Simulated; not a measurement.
# O8CdW2Li2, PBE +U: a self-consistent calculation at fixed positions

Program: an electronic-structure code (development build), plane waves with its own PAW datasets. The cell is a known structure type with other elements put in, at an estimated volume. It was generated, and needn't be a real material.

## Input

Lengths are in Å, energies in eV and positions fractional. Keys for the starting density, mixing and convergence are left out.

```yaml
crystal:
  lattice:
    - [5.147341, 0.0, 0.0]
    - [2.53601, 5.320979, 0.0]
    - [-0.156748, 2.324199, 5.694098]
  atoms:
    - { symbol: O, position: [0.033, 0.2413, 0.9237] }
    - { symbol: O, position: [0.967, 0.7587, 0.0763] }
    - { symbol: Cd, position: [0.5, 0.0, 0.0] }
    - { symbol: W, position: [0.7374, 0.5335, 0.6644] }
    - { symbol: W, position: [0.2626, 0.4665, 0.3356] }
    - { symbol: O, position: [0.5492, 0.2783, 0.6668] }
    - { symbol: O, position: [0.4508, 0.7217, 0.3332] }
    - { symbol: O, position: [0.9554, 0.726, 0.5409] }
    - { symbol: O, position: [0.0446, 0.274, 0.4591] }
    - { symbol: O, position: [0.4868, 0.7506, 0.8065] }
    - { symbol: O, position: [0.5132, 0.2494, 0.1935] }
    - { symbol: Li, position: [0.977, 0.074, 0.257] }
    - { symbol: Li, position: [0.023, 0.926, 0.743] }
kpoints:
  mp_grid: { grid: [4, 4, 3], shift: [0.0, 0.5, 0.5] }
magnetization:
  spin_polarized: false
scf:
  occupations: { method: fermi_dirac }
  lower_state_search: "off"
hamiltonian:
  pseudopotentials: { kind: paw }
  xc: pbe
  hubbard:
    projectors: all-electron-ortho-atomic
    sites: [{ species: W, l: d, u_eff: 3.2 }]
basis:
  ecutwfc: 420
```

## Result

- Free energy: -33971.4523 eV per cell, -2613.1886 eV per atom (its zero depends on the PAW datasets)
- Energy extrapolated to zero smearing: -33971.4523 eV per cell
- Valence electrons: 102
- k-points at the start of the run: 24
- Spin: not polarised

Electrons near each atom are the smooth valence density's integral over a sphere (radii in Å: O 0.95, Cd 1.40, W 1.40, Li 1.40). The spheres may overlap, only waves up to 11 Å⁻¹ are summed, and the values aren't ionic charges.

| Atom | Electrons |
|---|---|
| O 1 | 5.71 |
| O 2 | 5.71 |
| Cd 3 | 18.90 |
| W 4 | 12.83 |
| W 5 | 12.83 |
| O 6 | 5.68 |
| O 7 | 5.68 |
| O 8 | 5.69 |
| O 9 | 5.69 |
| O 10 | 5.70 |
| O 11 | 5.70 |
| Li 12 | 3.00 |
| Li 13 | 3.00 |

Eigenvalues of the Hubbard occupation matrices (for one spin):

- W 4 5d: 0.34 0.35 0.36 0.39 0.39
- W 5 5d: 0.34 0.35 0.36 0.39 0.39

Long-wave Fourier components of the smooth valence density, as its integral over the cell times exp(-iG·r), in electrons:

| h k l | d, Å | Re | Im |
|---|---|---|---|
| 0 0 1 | 5.694 | 3.37 | 0.00 |
| 0 1 0 | 4.926 | -2.21 | 0.00 |
| 0 1 1 | 4.709 | 25.2 | 0.00 |
| 1 1 0 | 4.566 | -15.0 | 0.00 |
| 1 0 0 | 4.556 | -13.6 | 0.00 |
| 1 0 -1 | 3.957 | 2.22 | 0.00 |
| 1 1 1 | 3.863 | 4.04 | 0.00 |
| 1 1 -1 | 3.322 | -28.6 | 0.00 |
| 1 0 1 | 3.259 | -27.0 | 0.00 |
| 0 1 -1 | 3.178 | 27.0 | 0.00 |
| 0 1 2 | 3.006 | 17.7 | 0.00 |
| 1 -1 -1 | 2.892 | -24.9 | 0.00 |
| 1 2 1 | 2.860 | -25.1 | 0.00 |
| 0 0 2 | 2.847 | 4.63 | 0.00 |

This state isn't known to be the ground state.
